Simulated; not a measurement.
# Rb4S6SnSi, a composed functional: a self-consistent calculation at fixed positions

Program: an electronic-structure code (development build), plane waves with its own PAW datasets. The cell is a crystal's, with a point defect. It was generated, and needn't be a real material.

## Input

Lengths are in Å, energies in eV and positions fractional. Keys for the starting density, mixing and convergence are left out.

```yaml
crystal:
  lattice:
    - [0.016579, 6.825172, 0.122352]
    - [6.782892, -3.396608, 0.065399]
    - [-1.299263, 3.270963, -7.873555]
  atoms:
    - { symbol: Rb, position: [0.576584, 0.802011, 0.645085] }
    - { symbol: Rb, position: [0.424822, 0.194087, 0.348564] }
    - { symbol: Rb, position: [0.826591, 0.430006, 0.811944] }
    - { symbol: Rb, position: [0.229058, 0.591626, 0.18119] }
    - { symbol: S, position: [0.117191, 0.849577, 0.616415] }
    - { symbol: S, position: [0.895557, 0.153823, 0.387837] }
    - { symbol: S, position: [0.319398, 0.37908, 0.771994] }
    - { symbol: S, position: [0.693275, 0.641967, 0.220664] }
    - { symbol: S, position: [0.209983, 0.990346, 0.002024] }
    - { symbol: S, position: [0.750447, 0.989494, 0.003575] }
    - { symbol: Sn, position: [0.11106, 0.052435, 0.825456] }
    - { symbol: Si, position: [0.882587, 0.921021, 0.179979] }
kpoints:
  mp_grid: { grid: [3, 3, 3], shift: [0.0, 0.5, 0.0] }
magnetization:
  spin_polarized: false
scf:
  occupations: { method: fermi_dirac }
  lower_state_search: "off"
hamiltonian:
  pseudopotentials: { kind: paw }
  xc: { exchange: r2scan, correlation: pbesol }
basis:
  ecutwfc: 500
```

## Result

- Free energy: -25291.1828 eV per cell, -2107.5986 eV per atom (its zero depends on the PAW datasets)
- Energy extrapolated to zero smearing: -25291.1828 eV per cell
- Valence electrons: 90
- k-points at the start of the run: 14
- Spin: not polarised

Electrons near each atom are the smooth valence density's integral over a sphere (radii in Å: Rb 1.40, S 1.32, Sn 1.40, Si 1.40). The spheres may overlap, only waves up to 11 Å⁻¹ are summed, and the values aren't ionic charges.

| Atom | Electrons |
|---|---|
| Rb 1 | 7.48 |
| Rb 2 | 7.47 |
| Rb 3 | 7.46 |
| Rb 4 | 7.47 |
| S 5 | 5.83 |
| S 6 | 5.46 |
| S 7 | 5.41 |
| S 8 | 5.56 |
| S 9 | 5.79 |
| S 10 | 5.54 |
| Sn 11 | 13.23 |
| Si 12 | 4.16 |

Long-wave Fourier components of the smooth valence density, as its integral over the cell times exp(-iG·r), in electrons:

| h k l | d, Å | Re | Im |
|---|---|---|---|
| 0 0 1 | 7.905 | 8.33 | 8.26 |
| 0 1 0 | 6.680 | 15.4 | -0.55 |
| 1 0 0 | 5.897 | 7.75 | -6.38 |
| 1 -1 1 | 5.773 | 9.49 | 5.01 |
| 0 1 -1 | 5.629 | 0.79 | -6.21 |
| 1 -1 0 | 5.580 | 15.0 | -2.05 |
| 1 0 1 | 5.465 | 13.0 | 5.12 |
| 0 1 1 | 4.700 | 4.04 | 5.98 |
| 1 0 -1 | 4.225 | 3.46 | -9.68 |
| 1 -1 2 | 4.086 | 3.28 | 7.47 |
| 0 0 2 | 3.953 | -16.0 | 5.52 |
| 1 -1 -1 | 3.886 | -0.82 | -6.82 |
| 1 1 0 | 3.774 | 4.65 | -7.03 |
| 1 0 2 | 3.773 | 0.45 | 9.84 |

This state isn't known to be the ground state.
